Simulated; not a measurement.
# Tl4Y2, a composed functional +U: a self-consistent calculation at fixed positions

Program: an electronic-structure code (development build), plane waves with its own PAW datasets. The cell is a known structure type with other elements put in, at an estimated volume. It was generated, and needn't be a real material.

## Input

Lengths are in Å, energies in eV and positions fractional. Keys for the starting density, mixing and convergence are left out.

```yaml
crystal:
  lattice:
    - [0.0, 4.385353, 4.385353]
    - [4.385353, 0.0, 4.385353]
    - [4.385353, 4.385353, 0.0]
  atoms:
    - { symbol: Tl, position: [0.625, 0.625, 0.625] }
    - { symbol: Tl, position: [0.125, 0.625, 0.625] }
    - { symbol: Tl, position: [0.625, 0.625, 0.125] }
    - { symbol: Tl, position: [0.625, 0.125, 0.625] }
    - { symbol: "Y", position: [0.0, 0.0, 0.0] }
    - { symbol: "Y", position: [0.25, 0.25, 0.25] }
kpoints:
  mp_grid: { grid: [4, 4, 4], shift: [0.0, 0.0, 0.0] }
magnetization:
  spin_polarized: false
scf:
  occupations: { method: tetrahedron }
  lower_state_search: "off"
hamiltonian:
  pseudopotentials: { kind: paw }
  xc: { exchange: { rpbe: 0.13, pbe: 0.87 }, correlation: lyp }
  hubbard:
    projectors: all-electron-ortho-atomic
    sites: [{ species: "Y", l: d, u_eff: 4.41 }]
basis:
  ecutwfc: 420
```

## Result

- Free energy: -53414.4901 eV per cell, -8902.4150 eV per atom (its zero depends on the PAW datasets)
- Valence electrons: 74
- k-points at the start of the run: 8
- Spin: not polarised

Electrons near each atom are the smooth valence density's integral over a sphere (radii in Å: Tl 1.40, Y 1.40). The spheres may overlap, only waves up to 11 Å⁻¹ are summed, and the values aren't ionic charges.

| Atom | Electrons |
|---|---|
| Tl 1 | 11.43 |
| Tl 2 | 11.43 |
| Tl 3 | 11.43 |
| Tl 4 | 11.43 |
| Y 5 | 8.59 |
| Y 6 | 8.59 |

Eigenvalues of the Hubbard occupation matrices (for one spin):

- Y 5 4d: 0.14 0.14 0.14 0.17 0.17
- Y 6 4d: 0.14 0.14 0.14 0.17 0.17

Long-wave Fourier components of the smooth valence density, as its integral over the cell times exp(-iG·r), in electrons:

| h k l | d, Å | Re | Im |
|---|---|---|---|
| 0 0 1 | 5.064 | -6.56 | 6.56 |
| 0 1 0 | 5.064 | -6.56 | 6.56 |
| 1 0 0 | 5.064 | -6.56 | 6.56 |
| 1 1 1 | 5.064 | -6.56 | -6.56 |
| 0 1 -1 | 3.101 | 10.4 | 0.00 |
| 1 0 -1 | 3.101 | 10.4 | 0.00 |
| 1 1 2 | 3.101 | 10.4 | 0.00 |
| 1 2 1 | 3.101 | 10.4 | 0.00 |
| 1 -1 0 | 3.101 | 10.4 | 0.00 |
| 2 1 1 | 3.101 | 10.4 | 0.00 |
| 0 1 2 | 2.644 | 12.8 | 12.8 |
| 0 2 1 | 2.644 | 12.8 | 12.8 |
| 1 0 2 | 2.644 | 12.8 | 12.8 |
| 1 1 -1 | 2.644 | 12.8 | -12.8 |

This state isn't known to be the ground state.
